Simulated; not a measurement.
# NaCO4, r2SCAN: a self-consistent calculation at fixed positions

Program: an electronic-structure code (development build), plane waves with its own PAW datasets. The cell is a known structure type with other elements put in, at an estimated volume. It was generated, and needn't be a real material.

## Input

Lengths are in Å, energies in eV and positions fractional. Keys for the starting density, mixing and convergence are left out.

```yaml
crystal:
  lattice:
    - [0.0, 3.216329, 3.216329]
    - [3.216329, 0.0, 3.216329]
    - [3.216329, 3.216329, 0.0]
  atoms:
    - { symbol: Na, position: [0.5, 0.5, 0.5] }
    - { symbol: C, position: [0.0, 0.0, 0.0] }
    - { symbol: O, position: [0.127, 0.127, 0.127] }
    - { symbol: O, position: [0.619, 0.127, 0.127] }
    - { symbol: O, position: [0.127, 0.127, 0.619] }
    - { symbol: O, position: [0.127, 0.619, 0.127] }
kpoints:
  mp_grid: { grid: [5, 5, 5], shift: [0.0, 0.0, 0.0] }
magnetization:
  spin_polarized: false
scf:
  occupations: { method: methfessel_paxton, width: 0.0309 }
  lower_state_search: "off"
hamiltonian:
  pseudopotentials: { kind: paw }
  xc: r2scan
basis:
  ecutwfc: 500
```

## Result

- Free energy: -4006.0075 eV per cell, -667.6679 eV per atom (its zero depends on the PAW datasets)
- Energy extrapolated to zero smearing: -4006.0075 eV per cell
- Valence electrons: 37
- k-points at the start of the run: 10
- Spin: not polarised

Electrons near each atom are the smooth valence density's integral over a sphere (radii in Å: Na 1.40, C 1.06, O 0.95). The spheres may overlap, only waves up to 11 Å⁻¹ are summed, and the values aren't ionic charges.

| Atom | Electrons |
|---|---|
| Na 1 | 8.22 |
| C 2 | 5.35 |
| O 3 | 5.63 |
| O 4 | 5.63 |
| O 5 | 5.63 |
| O 6 | 5.63 |

Long-wave Fourier components of the smooth valence density, as its integral over the cell times exp(-iG·r), in electrons:

| h k l | d, Å | Re | Im |
|---|---|---|---|
| 0 0 1 | 3.714 | 1.92 | -7.23 |
| 0 1 0 | 3.714 | 1.92 | -7.23 |
| 1 0 0 | 3.714 | 1.92 | -7.23 |
| 1 1 1 | 3.714 | 1.92 | 7.23 |
| 0 1 1 | 3.216 | 8.53 | 0.00 |
| 1 0 1 | 3.216 | 8.53 | 0.00 |
| 1 1 0 | 3.216 | 8.53 | 0.00 |
| 0 1 -1 | 2.274 | 7.12 | 0.00 |
| 1 0 -1 | 2.274 | 7.12 | 0.00 |
| 1 1 2 | 2.274 | 7.12 | 0.00 |
| 1 2 1 | 2.274 | 7.12 | 0.00 |
| 1 -1 0 | 2.274 | 7.12 | 0.00 |
| 2 1 1 | 2.274 | 7.12 | 0.00 |
| 0 1 2 | 1.940 | -8.25 | -4.02 |

This state isn't known to be the ground state.
